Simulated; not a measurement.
# WCu2S4, PBE: a self-consistent calculation at fixed positions

Program: an electronic-structure code (development build), plane waves with its own PAW datasets. The cell matches entry 7117863 of the Crystallography Open Database, at 1.034 times its volume per atom.

## Input

Lengths are in Å, energies in eV and positions fractional. Keys for the starting density, mixing and convergence are left out.

```yaml
crystal:
  lattice:
    - [0.0, 5.505594, 0.0]
    - [5.505594, 0.0, 0.0]
    - [2.752797, 2.752797, -5.091048]
  atoms:
    - { symbol: W, position: [0.0, 0.0, 0.0] }
    - { symbol: Cu, position: [0.0, 0.5, 0.0] }
    - { symbol: Cu, position: [0.5, 0.0, 0.0] }
    - { symbol: S, position: [0.357, 0.357, 0.7622] }
    - { symbol: S, position: [0.643, 0.1192, 0.2378] }
    - { symbol: S, position: [0.8808, 0.8808, 0.7622] }
    - { symbol: S, position: [0.1192, 0.643, 0.2378] }
kpoints:
  mp_grid: { grid: [4, 4, 4], shift: [0.0, 0.0, 0.0] }
magnetization:
  spin_polarized: false
scf:
  occupations: { method: fermi_dirac }
  lower_state_search: "off"
hamiltonian:
  pseudopotentials: { kind: paw }
  xc: pbe
basis:
  ecutwfc: 420
```

## Result

- Free energy: -27246.5212 eV per cell, -3892.3602 eV per atom (its zero depends on the PAW datasets)
- Energy extrapolated to zero smearing: -27246.5210 eV per cell
- Valence electrons: 76
- k-points at the start of the run: 13
- Spin: not polarised

Electrons near each atom are the smooth valence density's integral over a sphere (radii in Å: W 1.40, Cu 1.40, S 1.32). The spheres may overlap, only waves up to 11 Å⁻¹ are summed, and the values aren't ionic charges.

| Atom | Electrons |
|---|---|
| W 1 | 12.91 |
| Cu 2 | 18.91 |
| Cu 3 | 18.91 |
| S 4 | 5.52 |
| S 5 | 5.52 |
| S 6 | 5.52 |
| S 7 | 5.52 |

Long-wave Fourier components of the smooth valence density, as its integral over the cell times exp(-iG·r), in electrons:

| h k l | d, Å | Re | Im |
|---|---|---|---|
| 0 0 1 | 5.091 | 46.3 | 0.00 |
| 0 1 0 | 4.843 | 11.5 | 0.00 |
| 0 1 1 | 4.843 | 11.5 | 0.00 |
| 1 0 0 | 4.843 | 11.5 | 0.00 |
| 1 0 1 | 4.843 | 11.5 | 0.00 |
| 1 1 1 | 3.893 | -22.6 | 0.00 |
| 1 -1 0 | 3.893 | -22.6 | 0.00 |
| 1 1 0 | 3.092 | -21.9 | 10.9 |
| 1 1 2 | 3.092 | -21.9 | -10.9 |
| 1 -1 1 | 3.092 | -21.9 | 10.9 |
| 1 -1 -1 | 3.092 | -21.9 | -10.9 |
| 0 1 2 | 2.889 | 6.46 | 0.00 |
| 0 1 -1 | 2.889 | 6.46 | 0.00 |
| 1 0 2 | 2.889 | 6.46 | 0.00 |

This state isn't known to be the ground state.
